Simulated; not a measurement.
# Si8Li4Ca4, RPBE: a self-consistent calculation at fixed positions

Program: an electronic-structure code (development build), plane waves with its own PAW datasets. The cell is a slab in vacuum. It was generated, and needn't be a real material.

## Input

Lengths are in Å, energies in eV and positions fractional. Keys for the starting density, mixing and convergence are left out.

```yaml
crystal:
  lattice:
    - [8.001699, 0.0, 0.0]
    - [-0.03713, 11.347617, 0.0]
    - [0.0, 0.0, 20.02315507]
  atoms:
    - { symbol: Si, position: [0.194025, 0.655599, 0.54560176] }
    - { symbol: Si, position: [0.283694, 0.143803, 0.53747672] }
    - { symbol: Si, position: [0.703698, 0.995461, 0.46392631] }
    - { symbol: Si, position: [0.770595, 0.472326, 0.4660999] }
    - { symbol: Li, position: [0.98731, 0.496376, 0.5702717] }
    - { symbol: Li, position: [0.521392, 0.98597, 0.56555304] }
    - { symbol: Li, position: [0.484235, 0.115299, 0.430739] }
    - { symbol: Li, position: [0.984584, 0.630437, 0.42561561] }
    - { symbol: Si, position: [0.644891, 0.418471, 0.57549148] }
    - { symbol: Si, position: [0.819941, 0.923112, 0.5701646] }
    - { symbol: Si, position: [0.144561, 0.196439, 0.42478417] }
    - { symbol: Si, position: [0.349589, 0.703024, 0.42450852] }
    - { symbol: Ca, position: [0.129564, 0.911518, 0.47738556] }
    - { symbol: Ca, position: [0.364611, 0.409666, 0.47767023] }
    - { symbol: Ca, position: [0.66425, 0.691789, 0.51889351] }
    - { symbol: Ca, position: [0.86308, 0.193988, 0.5184792] }
kpoints:
  mp_grid: { grid: [3, 2, 1], shift: [0.0, 0.0, 0.0] }
magnetization:
  spin_polarized: false
scf:
  occupations: { method: fermi_dirac, width: 0.0104 }
  lower_state_search: "off"
hamiltonian:
  pseudopotentials: { kind: paw }
  xc: rpbe
efield:
  axis: 3
  dipole_correction: true
  amplitude: 0.292
basis:
  ecutwfc: 420
```

## Result

- Free energy: -13211.7615 eV per cell, -825.7351 eV per atom (its zero depends on the PAW datasets)
- Energy extrapolated to zero smearing: -13211.7597 eV per cell
- Valence electrons: 84
- k-points at the start of the run: 4
- Spin: not polarised

Electrons near each atom are the smooth valence density's integral over a sphere (radii in Å: Si 1.40, Li 1.40, Ca 1.40). The spheres may overlap, only waves up to 11 Å⁻¹ are summed, and the values aren't ionic charges.

| Atom | Electrons |
|---|---|
| Si 1 | 2.86 |
| Si 2 | 2.95 |
| Si 3 | 3.12 |
| Si 4 | 3.06 |
| Li 5 | 2.55 |
| Li 6 | 2.67 |
| Li 7 | 2.68 |
| Li 8 | 2.47 |
| Si 9 | 2.96 |
| Si 10 | 3.04 |
| Si 11 | 2.95 |
| Si 12 | 2.85 |
| Ca 13 | 8.33 |
| Ca 14 | 8.32 |
| Ca 15 | 8.36 |
| Ca 16 | 8.38 |

Long-wave Fourier components of the smooth valence density, as its integral over the cell times exp(-iG·r), in electrons:

| h k l | d, Å | Re | Im |
|---|---|---|---|
| 0 0 1 | 20.023 | -78.5 | -0.58 |
| 0 1 0 | 11.348 | 0.64 | -0.19 |
| 0 0 2 | 10.012 | 64.3 | 0.89 |
| 0 1 1 | 9.872 | -0.85 | -0.15 |
| 0 1 -1 | 9.872 | -0.53 | 0.63 |
| 1 0 0 | 8.002 | 0.83 | 2.16 |
| 0 1 2 | 7.507 | 1.13 | 0.23 |
| 0 1 -2 | 7.507 | 0.48 | -0.99 |
| 1 0 1 | 7.430 | -6.30 | -2.20 |
| 1 0 -1 | 7.430 | 4.64 | -2.22 |
| 0 0 3 | 6.674 | -45.9 | -0.87 |
| 1 -1 0 | 6.550 | 7.01 | 0.21 |
| 1 1 0 | 6.529 | 5.45 | -1.16 |
| 1 0 2 | 6.251 | 10.2 | 2.20 |

This state isn't known to be the ground state.
